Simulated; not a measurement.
# CoKF3, a composed functional: a self-consistent calculation at fixed positions

Program: an electronic-structure code (development build), plane waves with its own PAW datasets. The cell is a known structure type with other elements put in, then strained and with its atoms displaced. It was generated, and needn't be a real material.

## Input

Lengths are in Å, energies in eV and positions fractional. Keys for the starting density, mixing and convergence are left out.

```yaml
crystal:
  lattice:
    - [3.92858, -0.012709, -0.023534]
    - [-0.012709, 4.131147, -0.023313]
    - [-0.023534, -0.023313, 3.903174]
  atoms:
    - { symbol: Co, position: [0.987518, 0.993632, 0.961537], spin: 3.0 }
    - { symbol: K, position: [0.484609, 0.527705, 0.508544] }
    - { symbol: F, position: [0.519273, 0.985556, 0.996938] }
    - { symbol: F, position: [0.03067, 0.491206, 0.982162] }
    - { symbol: F, position: [0.993301, 0.982251, 0.514284] }
kpoints:
  mp_grid: { grid: [5, 4, 5], shift: [0, 0, 0] }
magnetization:
  spin_polarized: true
scf:
  occupations: { method: fermi_dirac }
hamiltonian:
  pseudopotentials: { kind: paw }
  xc: { preset: r2scan0, exx: 0.137 }
basis:
  ecutwfc: 500
```

## Result

- Free energy: -9105.6462 eV per cell, -1821.1292 eV per atom (its zero depends on the PAW datasets)
- Energy extrapolated to zero smearing: -9105.6462 eV per cell
- Valence electrons: 47
- k-points at the start of the run: 51
- Spin: collinear
- Total spin moment of the cell: about 3.0 μB

Electrons near each atom are the smooth valence density's integral over a sphere (radii in Å: Co 1.39, K 1.40, F 0.96). The spheres may overlap, only waves up to 11 Å⁻¹ are summed, and the values aren't ionic charges. The spin moments are the program's own, from other spheres that don't overlap.

| Atom | Electrons | Spin moment, μB |
|---|---|---|
| Co 1 | 17.09 | 2.47 |
| K 2 | 7.86 | 0.00 |
| F 3 | 6.82 | 0.07 |
| F 4 | 6.78 | 0.06 |
| F 5 | 6.85 | 0.07 |

Long-wave Fourier components of the smooth valence density, as its integral over the cell times exp(-iG·r), in electrons:

| h k l | d, Å | Re | Im |
|---|---|---|---|
| 0 1 0 | 4.131 | 13.9 | 2.59 |
| 1 0 0 | 3.928 | 13.7 | 0.30 |
| 0 0 1 | 3.903 | 13.4 | 5.00 |
| 1 -1 0 | 2.856 | 11.7 | 3.86 |
| 0 1 -1 | 2.854 | 11.4 | -3.41 |
| 1 1 0 | 2.838 | 11.3 | 2.79 |
| 0 1 1 | 2.821 | 10.9 | 1.86 |
| 1 0 -1 | 2.785 | 11.0 | -2.80 |
| 1 0 1 | 2.752 | 10.7 | 4.34 |
| 1 1 -1 | 2.314 | -6.72 | -0.99 |
| 1 -1 -1 | 2.305 | -6.49 | -0.75 |
| 1 -1 1 | 2.304 | -6.99 | 4.44 |
| 1 1 1 | 2.277 | -7.40 | 4.13 |
| 0 2 0 | 2.065 | 25.1 | 1.86 |

This state isn't known to be the ground state. A hybrid can settle in a wrong state on a partly filled d or f shell, so these values are doubtful.
